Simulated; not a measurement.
# HoN2, BLYP: a self-consistent calculation at fixed positions

Program: an electronic-structure code (development build), plane waves with its own PAW datasets. The cell is a known structure type with other elements put in, at an estimated volume. It was generated, and needn't be a real material.

## Input

Lengths are in Å, energies in eV and positions fractional. Keys for the starting density, mixing and convergence are left out.

```yaml
crystal:
  lattice:
    - [0.0, 2.625114, 2.625114]
    - [2.625114, 0.0, 2.625114]
    - [2.625114, 2.625114, 0.0]
  atoms:
    - { symbol: Ho, position: [0.0, 0.0, 0.0] }
    - { symbol: "N", position: [0.25, 0.25, 0.25] }
    - { symbol: "N", position: [0.75, 0.75, 0.75] }
kpoints:
  mp_grid: { grid: [6, 6, 6], shift: [0.0, 0.0, 0.0] }
magnetization:
  spin_polarized: false
scf:
  occupations: { method: fermi_dirac, width: 0.0109 }
  lower_state_search: "off"
hamiltonian:
  pseudopotentials: { kind: paw }
  xc: blyp
basis:
  ecutwfc: 420
```

## Result

- Free energy: -12109.6619 eV per cell, -4036.5540 eV per atom (its zero depends on the PAW datasets)
- Energy extrapolated to zero smearing: -12109.6597 eV per cell
- Valence electrons: 31
- k-points at the start of the run: 16
- Spin: not polarised

Electrons near each atom are the smooth valence density's integral over a sphere (radii in Å: Ho 1.40, N 1.02). The spheres may overlap, only waves up to 11 Å⁻¹ are summed, and the values aren't ionic charges.

| Atom | Electrons |
|---|---|
| Ho 1 | 19.45 |
| N 2 | 4.69 |
| N 3 | 4.69 |

Long-wave Fourier components of the smooth valence density, as its integral over the cell times exp(-iG·r), in electrons:

| h k l | d, Å | Re | Im |
|---|---|---|---|
| 0 0 1 | 3.031 | 13.7 | 0.00 |
| 0 1 0 | 3.031 | 13.7 | 0.00 |
| 1 0 0 | 3.031 | 13.7 | 0.00 |
| 1 1 1 | 3.031 | 13.7 | 0.00 |
| 0 1 1 | 2.625 | 6.24 | 0.00 |
| 1 0 1 | 2.625 | 6.24 | 0.00 |
| 1 1 0 | 2.625 | 6.24 | 0.00 |
| 0 1 -1 | 1.856 | 12.0 | 0.00 |
| 1 0 -1 | 1.856 | 12.0 | 0.00 |
| 1 1 2 | 1.856 | 12.0 | 0.00 |
| 1 2 1 | 1.856 | 12.0 | 0.00 |
| 1 -1 0 | 1.856 | 12.0 | 0.00 |
| 2 1 1 | 1.856 | 12.0 | 0.00 |
| 0 1 2 | 1.583 | 6.52 | 0.00 |

This state isn't known to be the ground state.
